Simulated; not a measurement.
# Li2Sb2Cl8, r2SCAN: a self-consistent calculation at fixed positions

Program: an electronic-structure code (development build), plane waves with its own PAW datasets. The cell is a known structure type with other elements put in, at an estimated volume. It was generated, and needn't be a real material.

## Input

Lengths are in Å, energies in eV and positions fractional. Keys for the starting density, mixing and convergence are left out.

```yaml
crystal:
  lattice:
    - [7.186977, 0.0, 0.0]
    - [0.0, 6.150017, 0.0]
    - [-3.009566, 0.0, 6.682872]
  atoms:
    - { symbol: Li, position: [0.5, 0.5, 0.0] }
    - { symbol: Li, position: [0.5, 0.0, 0.5] }
    - { symbol: Sb, position: [0.0, 0.0, 0.0] }
    - { symbol: Sb, position: [0.0, 0.5, 0.5] }
    - { symbol: Cl, position: [0.8532, 0.7924, 0.6668] }
    - { symbol: Cl, position: [0.1468, 0.2924, 0.8332] }
    - { symbol: Cl, position: [0.1468, 0.2076, 0.3332] }
    - { symbol: Cl, position: [0.8532, 0.7076, 0.1668] }
    - { symbol: Cl, position: [0.3249, 0.6844, 0.6239] }
    - { symbol: Cl, position: [0.6751, 0.1844, 0.8761] }
    - { symbol: Cl, position: [0.6751, 0.3156, 0.3761] }
    - { symbol: Cl, position: [0.3249, 0.8156, 0.1239] }
kpoints:
  mp_grid: { grid: [3, 3, 3], shift: [0.5, 0.0, 0.0] }
magnetization:
  spin_polarized: false
scf:
  occupations: { method: gaussian, width: 0.0738 }
  lower_state_search: "off"
hamiltonian:
  pseudopotentials: { kind: paw }
  xc: r2scan
basis:
  ecutwfc: 500
```

## Result

- Free energy: -22091.1040 eV per cell, -1840.9253 eV per atom (its zero depends on the PAW datasets)
- Energy extrapolated to zero smearing: -22091.1040 eV per cell
- Valence electrons: 92
- k-points at the start of the run: 10
- Spin: not polarised

Electrons near each atom are the smooth valence density's integral over a sphere (radii in Å: Li 1.40, Sb 1.40, Cl 1.28). The spheres may overlap, only waves up to 11 Å⁻¹ are summed, and the values aren't ionic charges.

| Atom | Electrons |
|---|---|
| Li 1 | 2.41 |
| Li 2 | 2.41 |
| Sb 3 | 13.00 |
| Sb 4 | 13.00 |
| Cl 5 | 6.27 |
| Cl 6 | 6.27 |
| Cl 7 | 6.27 |
| Cl 8 | 6.27 |
| Cl 9 | 6.29 |
| Cl 10 | 6.29 |
| Cl 11 | 6.29 |
| Cl 12 | 6.29 |

Long-wave Fourier components of the smooth valence density, as its integral over the cell times exp(-iG·r), in electrons:

| h k l | d, Å | Re | Im |
|---|---|---|---|
| 1 0 0 | 6.553 | 24.3 | 0.00 |
| 0 1 1 | 4.525 | 21.5 | 0.00 |
| 0 1 -1 | 4.525 | 21.5 | 0.00 |
| 1 1 0 | 4.484 | 1.22 | 0.00 |
| 1 -1 0 | 4.484 | -1.22 | 0.00 |
| 1 1 -1 | 4.329 | 30.6 | 0.00 |
| 1 -1 -1 | 4.329 | 30.6 | 0.00 |
| 1 0 -2 | 3.643 | 14.3 | 0.00 |
| 0 0 2 | 3.341 | 14.8 | 0.00 |
| 1 1 1 | 3.317 | 12.3 | 0.00 |
| 1 -1 1 | 3.317 | 12.3 | 0.00 |
| 2 0 0 | 3.277 | 8.72 | 0.00 |
| 1 1 -2 | 3.134 | 4.62 | 0.00 |
| 1 -1 -2 | 3.134 | -4.62 | 0.00 |

This state isn't known to be the ground state.
